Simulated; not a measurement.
# MnCe7O16, PBE: a self-consistent calculation at fixed positions

Program: an electronic-structure code (development build), plane waves with its own PAW datasets. The cell is a crystal's, with a point defect. It was generated, and needn't be a real material.

## Input

Lengths are in Å, energies in eV and positions fractional. Keys for the starting density, mixing and convergence are left out.

```yaml
crystal:
  lattice:
    - [0.0, 5.46252028, 5.46252028]
    - [5.46252028, 0.0, 5.46252028]
    - [5.46252028, 5.46252028, 0.0]
  atoms:
    - { symbol: Mn, position: [0.0, 0.0, 0.0], spin: 3.0 }
    - { symbol: Ce, position: [0.0, 0.0, 0.5] }
    - { symbol: Ce, position: [0.0, 0.5, 0.0] }
    - { symbol: Ce, position: [0.0, 0.5, 0.5] }
    - { symbol: Ce, position: [0.5, 0.0, 0.0] }
    - { symbol: Ce, position: [0.5, 0.0, 0.5] }
    - { symbol: Ce, position: [0.5, 0.5, 0.0] }
    - { symbol: Ce, position: [0.5, 0.5, 0.5] }
    - { symbol: O, position: [0.123914101, 0.123914101, 0.123914101] }
    - { symbol: O, position: [0.123914101, 0.123914101, 0.628257697] }
    - { symbol: O, position: [0.123914101, 0.628257697, 0.123914101] }
    - { symbol: O, position: [0.125, 0.625, 0.625] }
    - { symbol: O, position: [0.628257697, 0.123914101, 0.123914101] }
    - { symbol: O, position: [0.625, 0.125, 0.625] }
    - { symbol: O, position: [0.625, 0.625, 0.125] }
    - { symbol: O, position: [0.625, 0.625, 0.625] }
    - { symbol: O, position: [0.375, 0.375, 0.375] }
    - { symbol: O, position: [0.375, 0.375, 0.875] }
    - { symbol: O, position: [0.375, 0.875, 0.375] }
    - { symbol: O, position: [0.371742303, 0.876085899, 0.876085899] }
    - { symbol: O, position: [0.875, 0.375, 0.375] }
    - { symbol: O, position: [0.876085899, 0.371742303, 0.876085899] }
    - { symbol: O, position: [0.876085899, 0.876085899, 0.371742303] }
    - { symbol: O, position: [0.876085899, 0.876085899, 0.876085899] }
kpoints:
  mp_grid: { grid: [3, 3, 3], shift: [0.0, 0.0, 0.0] }
magnetization:
  spin_polarized: true
scf:
  occupations: { method: fermi_dirac, width: 0.02 }
hamiltonian:
  pseudopotentials: { kind: paw }
  xc: pbe
basis:
  ecutwfc: 420
```

## Result

- Free energy: -59040.4030 eV per cell, -2460.0168 eV per atom (its zero depends on the PAW datasets)
- Energy extrapolated to zero smearing: -59040.3921 eV per cell
- Valence electrons: 195
- k-points at the start of the run: 4
- Spin: collinear
- Total spin moment of the cell: about 3.0 μB

Electrons near each atom are the smooth valence density's integral over a sphere (radii in Å: Mn 1.40, Ce 1.40, O 0.95). The spheres may overlap, only waves up to 11 Å⁻¹ are summed, and the values aren't ionic charges. The spin moments are the program's own, from other spheres that don't overlap.

| Atom | Electrons | Spin moment, μB |
|---|---|---|
| Mn 1 | 13.68 | 3.62 |
| Ce 2 | 9.40 | 0.02 |
| Ce 3 | 9.40 | 0.02 |
| Ce 4 | 9.40 | 0.02 |
| Ce 5 | 9.40 | 0.02 |
| Ce 6 | 9.40 | 0.02 |
| Ce 7 | 9.40 | 0.02 |
| Ce 8 | 9.41 | 0.00 |
| O 9 | 5.60 | -0.11 |
| O 10 | 5.60 | -0.11 |
| O 11 | 5.60 | -0.11 |
| O 12 | 5.67 | -0.02 |
| O 13 | 5.60 | -0.11 |
| O 14 | 5.67 | -0.02 |
| O 15 | 5.67 | -0.02 |
| O 16 | 5.67 | -0.02 |
| O 17 | 5.67 | -0.02 |
| O 18 | 5.67 | -0.02 |
| O 19 | 5.67 | -0.02 |
| O 20 | 5.60 | -0.11 |
| O 21 | 5.67 | -0.02 |
| O 22 | 5.60 | -0.11 |
| O 23 | 5.60 | -0.11 |
| O 24 | 5.60 | -0.11 |

Long-wave Fourier components of the smooth valence density, as its integral over the cell times exp(-iG·r), in electrons:

| h k l | d, Å | Re | Im |
|---|---|---|---|
| 0 0 1 | 6.308 | 4.42 | 0.00 |
| 0 1 0 | 6.308 | 4.42 | 0.00 |
| 1 0 0 | 6.308 | 4.42 | 0.00 |
| 1 1 1 | 6.308 | 4.42 | 0.00 |
| 0 1 1 | 5.463 | 5.00 | 0.00 |
| 1 0 1 | 5.463 | 5.00 | 0.00 |
| 1 1 0 | 5.463 | 5.00 | 0.00 |
| 0 1 -1 | 3.863 | 5.02 | 0.00 |
| 1 0 -1 | 3.863 | 5.02 | 0.00 |
| 1 1 2 | 3.863 | 5.02 | 0.00 |
| 1 -1 0 | 3.863 | 5.02 | 0.00 |
| 1 2 1 | 3.863 | 5.02 | 0.00 |
| 2 1 1 | 3.863 | 5.02 | 0.00 |
| 0 1 2 | 3.294 | 5.58 | 0.00 |

This state isn't known to be the ground state. An open f shell has many self-consistent states, and a run often ends in a higher one.
